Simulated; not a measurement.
# Ba2MgScO6, PBE: a self-consistent calculation at fixed positions

Program: an electronic-structure code (development build), plane waves with its own PAW datasets. The cell is a known structure type with other elements put in, then strained and with its atoms displaced. It was generated, and needn't be a real material.

## Input

Lengths are in Å, energies in eV and positions fractional. Keys for the starting density, mixing and convergence are left out.

```yaml
crystal:
  lattice:
    - [0.003521, 4.096048, 4.102956]
    - [4.112074, 0.006177, 4.100301]
    - [4.108896, 4.090214, 0.009355]
  atoms:
    - { symbol: Ba, position: [0.24927, 0.259023, 0.258249] }
    - { symbol: Ba, position: [0.761478, 0.747774, 0.737974] }
    - { symbol: Mg, position: [0.992967, 0.003496, 0.003265] }
    - { symbol: Sc, position: [0.498104, 0.510005, 0.490075] }
    - { symbol: O, position: [0.729867, 0.267506, 0.264179] }
    - { symbol: O, position: [0.256518, 0.733614, 0.265839] }
    - { symbol: O, position: [0.262749, 0.737718, 0.738899] }
    - { symbol: O, position: [0.74547, 0.256671, 0.732282] }
    - { symbol: O, position: [0.261675, 0.274209, 0.732685] }
    - { symbol: O, position: [0.74116, 0.737784, 0.265709] }
kpoints:
  mp_grid: { grid: [4, 4, 4], shift: [0.0, 0.0, 0.5] }
magnetization:
  spin_polarized: false
scf:
  occupations: { method: fermi_dirac }
  lower_state_search: "off"
hamiltonian:
  pseudopotentials: { kind: paw }
  xc: pbe
basis:
  ecutwfc: 420
```

## Result

- Free energy: -19370.5669 eV per cell, -1937.0567 eV per atom (its zero depends on the PAW datasets)
- Energy extrapolated to zero smearing: -19370.3654 eV per cell
- Valence electrons: 77
- k-points at the start of the run: 32
- Spin: not polarised

Electrons near each atom are the smooth valence density's integral over a sphere (radii in Å: Ba 1.40, Mg 1.40, Sc 1.40, O 0.95). The spheres may overlap, only waves up to 11 Å⁻¹ are summed, and the values aren't ionic charges.

| Atom | Electrons |
|---|---|
| Ba 1 | 7.39 |
| Ba 2 | 7.39 |
| Mg 3 | 9.40 |
| Sc 4 | 11.25 |
| O 5 | 5.60 |
| O 6 | 5.62 |
| O 7 | 5.58 |
| O 8 | 5.57 |
| O 9 | 5.58 |
| O 10 | 5.61 |

Long-wave Fourier components of the smooth valence density, as its integral over the cell times exp(-iG·r), in electrons:

| h k l | d, Å | Re | Im |
|---|---|---|---|
| 1 1 1 | 4.740 | -1.67 | -0.10 |
| 1 0 0 | 4.734 | -1.84 | 0.24 |
| 0 1 0 | 4.730 | -3.58 | 0.41 |
| 0 0 1 | 4.726 | -4.02 | -0.73 |
| 0 1 1 | 4.109 | 15.7 | 0.07 |
| 1 1 0 | 4.097 | 15.7 | 1.18 |
| 1 0 1 | 4.090 | 15.6 | 1.12 |
| 1 2 1 | 2.904 | 11.1 | 0.52 |
| 1 1 2 | 2.899 | 11.0 | -0.40 |
| 2 1 1 | 2.899 | 11.0 | 0.39 |
| 1 0 -1 | 2.899 | 11.0 | -0.42 |
| 1 -1 0 | 2.899 | 11.0 | 1.08 |
| 0 1 -1 | 2.890 | 11.1 | -0.91 |
| 1 2 2 | 2.478 | 0.88 | -0.34 |

This state isn't known to be the ground state.
